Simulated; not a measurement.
# Hf2Ga6, a composed functional: a self-consistent calculation at fixed positions

Program: an electronic-structure code (development build), plane waves with its own PAW datasets. The cell is strained, with displaced atoms. It was generated, and needn't be a real material.

## Input

Lengths are in Å, energies in eV and positions fractional. Keys for the starting density, mixing and convergence are left out.

```yaml
crystal:
  lattice:
    - [-1.93981, 1.94656, 4.580047]
    - [3.886836, 0.05388, -0.020051]
    - [2.047569, 5.88574, -4.553535]
  atoms:
    - { symbol: Hf, position: [0.933936, 0.970824, 0.992594] }
    - { symbol: Hf, position: [0.512812, 0.019317, 0.498717] }
    - { symbol: Ga, position: [0.246325, 0.514234, 0.26081] }
    - { symbol: Ga, position: [0.733833, 0.511915, 0.745302] }
    - { symbol: Ga, position: [0.149894, 0.264073, 0.659608] }
    - { symbol: Ga, position: [0.647275, 0.316363, 0.114399] }
    - { symbol: Ga, position: [0.363317, 0.678008, 0.87954] }
    - { symbol: Ga, position: [0.85239, 0.679537, 0.395068] }
kpoints:
  mp_grid: { grid: [2, 3, 2], shift: [0, 0, 0] }
magnetization:
  spin_polarized: false
scf:
  occupations: { method: methfessel_paxton, width: 0.0171 }
hamiltonian:
  pseudopotentials: { kind: paw }
  xc:
    exchange: pbe
    correlation: pbe
    exx: { coeff: 0.473, omega: 0.243 }
basis:
  ecutwfc: 420
```

## Result

The hybrid ran on the mesh above. Its free energy and density were then corrected to a 4×5×3 mesh, by adding the change that a PBE run showed between the two meshes.

- Free energy: -54149.6695 eV per cell, -6768.7087 eV per atom (its zero depends on the PAW datasets)
- Valence electrons: 130
- k-points at the start of the run: 8
- Spin: not polarised

Electrons near each atom are the smooth valence density's integral over a sphere (radii in Å: Hf 1.40, Ga 1.40). The spheres may overlap, only waves up to 11 Å⁻¹ are summed, and the values aren't ionic charges.

| Atom | Electrons |
|---|---|
| Hf 1 | 24.03 |
| Hf 2 | 24.07 |
| Ga 3 | 12.08 |
| Ga 4 | 12.33 |
| Ga 5 | 12.14 |
| Ga 6 | 12.26 |
| Ga 7 | 12.24 |
| Ga 8 | 12.13 |

Long-wave Fourier components of the smooth valence density, as its integral over the cell times exp(-iG·r), in electrons:

| h k l | d, Å | Re | Im |
|---|---|---|---|
| 0 0 1 | 7.178 | 0.63 | 4.07 |
| 1 0 0 | 4.821 | -3.40 | 11.0 |
| 1 0 -1 | 4.563 | 20.1 | 5.18 |
| 1 0 1 | 3.607 | 21.7 | 5.70 |
| 0 0 2 | 3.589 | 18.9 | 3.58 |
| 1 -1 -1 | 3.588 | 27.4 | 0.54 |
| 0 1 0 | 3.562 | 4.69 | 1.73 |
| 0 1 1 | 3.452 | 0.09 | 5.83 |
| 1 -1 0 | 3.391 | 3.40 | 1.87 |
| 1 0 -2 | 3.300 | -4.41 | 13.3 |
| 1 -1 -2 | 3.055 | 1.41 | -1.64 |
| 0 1 -1 | 2.981 | -2.99 | 1.27 |
| 0 1 2 | 2.797 | 17.0 | 2.50 |
| 1 -1 1 | 2.720 | 16.5 | 13.9 |

This state isn't known to be the ground state.
